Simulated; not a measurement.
# S6Pb4Zr3, PBE: a self-consistent calculation at fixed positions

Program: an electronic-structure code (development build), plane waves with its own PAW datasets. The system is an isolated atom, molecule or cluster in a periodic box.

## Input

Lengths are in Å, energies in eV and positions fractional. Keys for the starting density, mixing and convergence are left out.

```yaml
crystal:
  lattice:
    - [15.99434, 0.0, 0.0]
    - [0.0, 15.99434, 0.0]
    - [0.0, 0.0, 15.99434]
  atoms:
    - { symbol: S, position: [0.366864231, 0.509856332, 0.60334947] }
    - { symbol: S, position: [0.423393358, 0.384027401, 0.410921411] }
    - { symbol: Pb, position: [0.427991356, 0.364180819, 0.708030335] }
    - { symbol: Pb, position: [0.572008644, 0.364180819, 0.291969665] }
    - { symbol: Pb, position: [0.5, 0.23149531, 0.5] }
    - { symbol: Zr, position: [0.5, 0.5, 0.5] }
    - { symbol: S, position: [0.633135769, 0.509856332, 0.39665053] }
    - { symbol: S, position: [0.576606642, 0.384027401, 0.589078589] }
    - { symbol: S, position: [0.438872875, 0.621490003, 0.395319135] }
    - { symbol: Zr, position: [0.427991356, 0.631346334, 0.708030335] }
    - { symbol: S, position: [0.561127125, 0.621490003, 0.604680865] }
    - { symbol: Pb, position: [0.5, 0.767165515, 0.5] }
    - { symbol: Zr, position: [0.572008644, 0.631346334, 0.291969665] }
kpoints:
  mp_grid: { grid: [1, 1, 1], shift: [0.0, 0.0, 0.0] }
magnetization:
  spin_polarized: false
scf:
  occupations: { method: fermi_dirac, width: 0.0218 }
  lower_state_search: "off"
hamiltonian:
  pseudopotentials: { kind: paw }
  xc: pbe
basis:
  ecutwfc: 420
```

## Result

- Free energy: -65585.2688 eV per cell, -5045.0207 eV per atom (its zero depends on the PAW datasets)
- Energy extrapolated to zero smearing: -65585.2357 eV per cell
- Valence electrons: 128
- k-points at the start of the run: 1
- Spin: not polarised

Electrons near each atom are the smooth valence density's integral over a sphere (radii in Å: S 1.32, Pb 1.40, Zr 1.40). The spheres may overlap, only waves up to 11 Å⁻¹ are summed, and the values aren't ionic charges.

| Atom | Electrons |
|---|---|
| S 1 | 5.17 |
| S 2 | 5.12 |
| Pb 3 | 11.79 |
| Pb 4 | 11.79 |
| Pb 5 | 11.78 |
| Zr 6 | 9.72 |
| S 7 | 5.17 |
| S 8 | 5.12 |
| S 9 | 5.17 |
| Zr 10 | 9.72 |
| S 11 | 5.17 |
| Pb 12 | 11.79 |
| Zr 13 | 9.72 |

Long-wave Fourier components of the smooth valence density, as its integral over the cell times exp(-iG·r), in electrons:

| h k l | d, Å | Re | Im |
|---|---|---|---|
| 0 0 1 | 15.994 | -80.8 | 0.00 |
| 0 1 0 | 15.994 | -71.4 | -2.49 |
| 1 0 0 | 15.994 | -113 | 0.00 |
| 0 1 1 | 11.310 | 40.0 | 0.52 |
| 0 1 -1 | 11.310 | 40.0 | 0.52 |
| 1 0 1 | 11.310 | 92.2 | 0.00 |
| 1 0 -1 | 11.310 | 52.2 | 0.00 |
| 1 1 0 | 11.310 | 60.6 | 2.10 |
| 1 -1 0 | 11.310 | 60.6 | -2.10 |
| 1 1 1 | 9.234 | -47.8 | -1.44 |
| 1 1 -1 | 9.234 | -19.4 | 0.77 |
| 1 -1 1 | 9.234 | -47.8 | 1.44 |
| 1 -1 -1 | 9.234 | -19.4 | -0.77 |
| 0 0 2 | 7.997 | 6.46 | 0.00 |

This state isn't known to be the ground state.
